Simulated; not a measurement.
# Ni2Ga6, PBE with spin-orbit coupling: a self-consistent calculation at fixed positions

Program: an electronic-structure code (development build), plane waves with its own PAW datasets. The cell is a known structure type with other elements put in, at an estimated volume. It was generated, and needn't be a real material.

## Input

Lengths are in Å, energies in eV and positions fractional. Keys for the starting density, mixing and convergence are left out.

```yaml
crystal:
  lattice:
    - [3.13355562, 0.0, 0.0]
    - [1.56677731, -4.47192199, 0.0]
    - [0.0, 0.0, -8.2525609]
  atoms:
    - { symbol: Ni, position: [0.2357, 0.5286, 0.636], spin: 2, spin_axis: [0.0, 0.0, -1.0] }
    - { symbol: Ni, position: [0.7643, 0.4714, 0.136], spin: 2, spin_axis: [0.0, 0.0, -1.0] }
    - { symbol: Ga, position: [0.636, 0.728, 0.419] }
    - { symbol: Ga, position: [0.364, 0.272, 0.919] }
    - { symbol: Ga, position: [0.9507, 0.0986, 0.642] }
    - { symbol: Ga, position: [0.0493, 0.9014, 0.142] }
    - { symbol: Ga, position: [0.6329, 0.7342, 0.841] }
    - { symbol: Ga, position: [0.3671, 0.2658, 0.341] }
kpoints:
  mp_grid: { grid: [6, 4, 2], shift: [0.0, 0.5, 0.0] }
magnetization:
  noncollinear: true
  spin_orbit: true
scf:
  occupations: { method: fermi_dirac, width: 0.135 }
hamiltonian:
  pseudopotentials: { kind: paw_fr }
  xc: pbe
basis:
  ecutwfc: 420
```

## Result

- Free energy: -34380.2001 eV per cell, -4297.5250 eV per atom (its zero depends on the PAW datasets)
- Energy extrapolated to zero smearing: -34380.1208 eV per cell
- Valence electrons: 114
- k-points at the start of the run: 24
- Spin: spinor wavefunctions, with every site's spin moment under 0.01 μB

Electrons near each atom are the smooth valence density's integral over a sphere (radii in Å: Ni 1.38, Ga 1.40). The spheres may overlap, only waves up to 11 Å⁻¹ are summed, and the values aren't ionic charges.

| Atom | Electrons |
|---|---|
| Ni 1 | 17.90 |
| Ni 2 | 17.90 |
| Ga 3 | 12.21 |
| Ga 4 | 12.21 |
| Ga 5 | 12.10 |
| Ga 6 | 12.10 |
| Ga 7 | 12.25 |
| Ga 8 | 12.25 |

Long-wave Fourier components of the smooth valence density, as its integral over the cell times exp(-iG·r), in electrons:

| h k l | d, Å | Re | Im |
|---|---|---|---|
| 0 1 0 | 4.472 | -18.5 | 0.00 |
| 0 0 2 | 4.126 | -6.37 | -14.1 |
| 0 1 1 | 3.932 | -2.10 | -2.80 |
| 0 1 -1 | 3.932 | 2.10 | -2.80 |
| 0 1 2 | 3.033 | 0.01 | 8.46 |
| 0 1 -2 | 3.033 | 0.01 | -8.46 |
| 1 0 0 | 2.957 | -4.42 | 0.00 |
| 1 1 0 | 2.957 | -4.41 | 0.00 |
| 1 0 1 | 2.784 | 11.2 | 9.36 |
| 1 0 -1 | 2.784 | -11.2 | 9.36 |
| 1 1 1 | 2.784 | -11.1 | -9.36 |
| 1 1 -1 | 2.784 | 11.1 | -9.36 |
| 1 0 2 | 2.404 | -4.56 | -35.5 |
| 1 0 -2 | 2.404 | -4.56 | 35.5 |

This state isn't known to be the ground state.
